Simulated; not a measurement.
# Pb2Te4Ga2, PBE: a self-consistent calculation at fixed positions

Program: an electronic-structure code (development build), plane waves with its own PAW datasets. The cell is a known structure type with other elements put in, at an estimated volume. It was generated, and needn't be a real material.

## Input

Lengths are in Å, energies in eV and positions fractional. Keys for the starting density, mixing and convergence are left out.

```yaml
crystal:
  lattice:
    - [0.0, 6.547741, 0.0]
    - [6.547741, 0.0, 0.0]
    - [3.273871, 3.273871, -6.216606]
  atoms:
    - { symbol: Pb, position: [0.0, 0.0, 0.0] }
    - { symbol: Pb, position: [0.75, 0.25, 0.5] }
    - { symbol: Te, position: [0.375, 0.385, 0.75] }
    - { symbol: Te, position: [0.615, 0.125, 0.25] }
    - { symbol: Te, position: [0.875, 0.865, 0.75] }
    - { symbol: Te, position: [0.135, 0.625, 0.25] }
    - { symbol: Ga, position: [0.5, 0.5, 0.0] }
    - { symbol: Ga, position: [0.25, 0.75, 0.5] }
kpoints:
  mp_grid: { grid: [3, 3, 3], shift: [0.0, 0.0, 0.5] }
magnetization:
  spin_polarized: false
scf:
  occupations: { method: methfessel_paxton, width: 0.0221 }
  lower_state_search: "off"
hamiltonian:
  pseudopotentials: { kind: paw }
  xc: pbe
basis:
  ecutwfc: 420
```

## Result

- Free energy: -59297.2108 eV per cell, -7412.1514 eV per atom (its zero depends on the PAW datasets)
- Energy extrapolated to zero smearing: -59297.2107 eV per cell
- Valence electrons: 118
- k-points at the start of the run: 6
- Spin: not polarised

Electrons near each atom are the smooth valence density's integral over a sphere (radii in Å: Pb 1.40, Te 1.40, Ga 1.40). The spheres may overlap, only waves up to 11 Å⁻¹ are summed, and the values aren't ionic charges.

| Atom | Electrons |
|---|---|
| Pb 1 | 12.15 |
| Pb 2 | 12.15 |
| Te 3 | 14.21 |
| Te 4 | 14.21 |
| Te 5 | 14.21 |
| Te 6 | 14.21 |
| Ga 7 | 11.89 |
| Ga 8 | 11.89 |

Long-wave Fourier components of the smooth valence density, as its integral over the cell times exp(-iG·r), in electrons:

| h k l | d, Å | Re | Im |
|---|---|---|---|
| 0 1 0 | 5.793 | -1.25 | 1.25 |
| 0 1 1 | 5.793 | -1.25 | -1.25 |
| 1 0 0 | 5.793 | -1.25 | -1.25 |
| 1 0 1 | 5.793 | -1.25 | 1.25 |
| 1 1 0 | 3.713 | 38.0 | 44.2 |
| 1 -1 1 | 3.713 | 38.0 | 44.2 |
| 1 -1 -1 | 3.713 | 38.0 | -44.2 |
| 1 1 2 | 3.713 | 38.0 | -44.2 |
| 0 1 2 | 3.502 | -0.17 | 0.17 |
| 0 1 -1 | 3.502 | -0.17 | -0.17 |
| 1 0 2 | 3.502 | -0.17 | -0.17 |
| 1 0 -1 | 3.502 | -0.17 | 0.17 |
| 0 2 1 | 3.274 | -4.93 | 0.00 |
| 2 0 1 | 3.274 | -4.93 | 0.00 |

This state isn't known to be the ground state.
